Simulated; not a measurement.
# KHScF6Na, PBE: a self-consistent calculation at fixed positions

Program: an electronic-structure code (development build), plane waves with its own PAW datasets. The cell is a crystal's, with a point defect. It was generated, and needn't be a real material.

## Input

Lengths are in Å, energies in eV and positions fractional. Keys for the starting density, mixing and convergence are left out.

```yaml
crystal:
  lattice:
    - [-0.00408, 4.099294, 4.095445]
    - [4.091852, -0.012015, 4.10338]
    - [4.082996, 4.098373, -0.003159]
  atoms:
    - { symbol: K, position: [0.262723, 0.274365, 0.252807] }
    - { symbol: H, position: [0.714523, 0.75592, 0.757373] }
    - { symbol: Sc, position: [0.995008, 0.001481, 0.02554] }
    - { symbol: F, position: [0.766803, 0.243986, 0.212854] }
    - { symbol: F, position: [0.244876, 0.764409, 0.228829] }
    - { symbol: F, position: [0.26596, 0.751007, 0.770979] }
    - { symbol: F, position: [0.754283, 0.244225, 0.755532] }
    - { symbol: F, position: [0.244419, 0.227933, 0.782478] }
    - { symbol: F, position: [0.747283, 0.756309, 0.227703] }
    - { symbol: Na, position: [0.479138, 0.482977, 0.530047] }
kpoints:
  mp_grid: { grid: [4, 4, 4], shift: [0.5, 0.0, 0.0] }
magnetization:
  spin_polarized: false
scf:
  occupations: { method: fermi_dirac }
  lower_state_search: "off"
hamiltonian:
  pseudopotentials: { kind: paw }
  xc: pbe
total_charge: 1
basis:
  ecutwfc: 420
```

## Result

- Free energy: -10033.6932 eV per cell, -1003.3693 eV per atom (its zero depends on the PAW datasets)
- Energy extrapolated to zero smearing: -10033.5528 eV per cell
- Valence electrons: 71
- k-points at the start of the run: 32
- Spin: not polarised

Electrons near each atom are the smooth valence density's integral over a sphere (radii in Å: K 1.40, H 0.66, Sc 1.40, F 0.96, Na 1.40). The spheres may overlap, only waves up to 11 Å⁻¹ are summed, and the values aren't ionic charges.

| Atom | Electrons |
|---|---|
| K 1 | 7.81 |
| H 2 | 0.18 |
| Sc 3 | 10.86 |
| F 4 | 6.74 |
| F 5 | 6.68 |
| F 6 | 6.59 |
| F 7 | 6.59 |
| F 8 | 6.66 |
| F 9 | 6.59 |
| Na 10 | 8.81 |

Long-wave Fourier components of the smooth valence density, as its integral over the cell times exp(-iG·r), in electrons:

| h k l | d, Å | Re | Im |
|---|---|---|---|
| 0 1 0 | 4.744 | 1.80 | -7.15 |
| 1 0 0 | 4.731 | 0.44 | -7.09 |
| 0 0 1 | 4.730 | 6.10 | -6.14 |
| 1 1 1 | 4.725 | 4.49 | 4.46 |
| 1 0 1 | 4.105 | 20.5 | -2.23 |
| 1 1 0 | 4.101 | 20.8 | 0.96 |
| 0 1 1 | 4.089 | 21.0 | -1.10 |
| 0 1 -1 | 2.905 | 7.16 | 1.79 |
| 1 -1 0 | 2.902 | 7.17 | 1.55 |
| 1 2 1 | 2.897 | 6.90 | -2.60 |
| 2 1 1 | 2.897 | 6.47 | -3.47 |
| 1 0 -1 | 2.894 | 7.13 | 3.55 |
| 1 1 2 | 2.893 | 7.21 | -4.85 |
| 1 -1 1 | 2.478 | -1.39 | -3.65 |

This state isn't known to be the ground state.
